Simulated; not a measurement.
# B2Nd, PBEsol: a self-consistent calculation at fixed positions

Program: an electronic-structure code (development build), plane waves with its own PAW datasets. The cell is a known structure type with other elements put in, at an estimated volume. It was generated, and needn't be a real material.

## Input

Lengths are in Å, energies in eV and positions fractional. Keys for the starting density, mixing and convergence are left out.

```yaml
crystal:
  lattice:
    - [0.0, 3.151832, 0.0]
    - [3.151832, 0.0, 0.0]
    - [1.575916, 1.575916, -3.839463]
  atoms:
    - { symbol: B, position: [0.3347, 0.3347, 0.3306] }
    - { symbol: B, position: [0.6653, 0.6653, 0.6694] }
    - { symbol: Nd, position: [0.0, 0.0, 0.0] }
kpoints:
  mp_grid: { grid: [6, 6, 5], shift: [0.0, 0.0, 0.5] }
magnetization:
  spin_polarized: false
scf:
  occupations: { method: gaussian, width: 0.2565 }
  lower_state_search: "off"
hamiltonian:
  pseudopotentials: { kind: paw }
  xc: pbesol
basis:
  ecutwfc: 420
```

## Result

- Free energy: -7536.6604 eV per cell, -2512.2201 eV per atom (its zero depends on the PAW datasets)
- Energy extrapolated to zero smearing: -7536.5003 eV per cell
- Valence electrons: 20
- k-points at the start of the run: 55
- Spin: not polarised

Electrons near each atom are the smooth valence density's integral over a sphere (radii in Å: B 1.15, Nd 1.40). The spheres may overlap, only waves up to 11 Å⁻¹ are summed, and the values aren't ionic charges.

| Atom | Electrons |
|---|---|
| B 1 | 2.52 |
| B 2 | 2.52 |
| Nd 3 | 12.05 |

Long-wave Fourier components of the smooth valence density, as its integral over the cell times exp(-iG·r), in electrons:

| h k l | d, Å | Re | Im |
|---|---|---|---|
| 0 0 1 | 3.840 | 6.81 | 0.00 |
| 0 1 0 | 2.916 | 5.00 | 0.00 |
| 0 1 1 | 2.916 | 5.00 | 0.00 |
| 1 0 0 | 2.916 | 5.00 | 0.00 |
| 1 0 1 | 2.916 | 5.00 | 0.00 |
| 1 1 1 | 2.229 | 5.20 | 0.00 |
| 1 -1 0 | 2.229 | 5.20 | 0.00 |
| 0 1 2 | 1.987 | 3.79 | 0.00 |
| 0 1 -1 | 1.987 | 3.79 | 0.00 |
| 1 0 2 | 1.987 | 3.79 | 0.00 |
| 1 0 -1 | 1.987 | 3.79 | 0.00 |
| 1 1 0 | 1.927 | 2.50 | 0.00 |
| 1 1 2 | 1.927 | 2.50 | 0.00 |
| 1 -1 1 | 1.927 | 2.50 | 0.00 |

This state isn't known to be the ground state.
